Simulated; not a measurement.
# Rh2Au, PBE: a self-consistent calculation at fixed positions

Program: an electronic-structure code (development build), plane waves with its own PAW datasets. The cell is a known structure type with other elements put in, at an estimated volume. It was generated, and needn't be a real material.

## Input

Lengths are in Å, energies in eV and positions fractional. Keys for the starting density, mixing and convergence are left out.

```yaml
crystal:
  lattice:
    - [0.0, 3.06652974, 0.0]
    - [3.06652974, 0.0, 0.0]
    - [1.53326487, 1.53326487, -5.38892072]
  atoms:
    - { symbol: Rh, position: [0.34, 0.34, 0.32], spin: 1, spin_axis: [1.0, 0.0, 0.0] }
    - { symbol: Rh, position: [0.66, 0.66, 0.68], spin: 1, spin_axis: [1.0, 0.0, 0.0] }
    - { symbol: Au, position: [0.0, 0.0, 0.0] }
kpoints:
  mp_grid: { grid: [6, 6, 4], shift: [0.0, 0.0, 0.0] }
magnetization:
  noncollinear: true
  spin_orbit: false
  spin_spiral: { q: [0.0, 0.0, 0.0] }
scf:
  occupations: { method: fermi_dirac }
hamiltonian:
  pseudopotentials: { kind: paw }
  xc: pbe
basis:
  ecutwfc: 420
```

## Result

- Free energy: -25954.0453 eV per cell, -8651.3484 eV per atom (its zero depends on the PAW datasets)
- Energy extrapolated to zero smearing: -25953.9577 eV per cell
- Valence electrons: 53
- k-points at the start of the run: 47
- Spin: spinor wavefunctions, with every site's spin moment under 0.01 μB

Electrons near each atom are the smooth valence density's integral over a sphere (radii in Å: Rh 1.40, Au 1.40). The spheres may overlap, only waves up to 11 Å⁻¹ are summed, and the values aren't ionic charges.

| Atom | Electrons |
|---|---|
| Rh 1 | 15.98 |
| Rh 2 | 15.98 |
| Au 3 | 17.92 |

Long-wave Fourier components of the smooth valence density, as its integral over the cell times exp(-iG·r), in electrons:

| h k l | d, Å | Re | Im |
|---|---|---|---|
| 0 0 1 | 5.389 | 3.76 | 0.00 |
| 0 1 0 | 2.950 | 0.25 | 0.00 |
| 0 1 1 | 2.950 | 0.25 | 0.00 |
| 1 0 0 | 2.950 | 0.25 | 0.00 |
| 1 0 1 | 2.950 | 0.25 | 0.00 |
| 0 0 2 | 2.695 | -1.80 | 0.00 |
| 0 1 2 | 2.332 | 25.2 | 0.00 |
| 0 1 -1 | 2.332 | 25.2 | 0.00 |
| 1 0 2 | 2.332 | 25.2 | 0.00 |
| 1 0 -1 | 2.332 | 25.2 | 0.00 |
| 1 1 1 | 2.168 | 23.0 | 0.00 |
| 1 -1 0 | 2.168 | 23.0 | 0.00 |
| 1 1 0 | 2.012 | 1.38 | 0.00 |
| 1 1 2 | 2.012 | 1.38 | 0.00 |

This state isn't known to be the ground state.
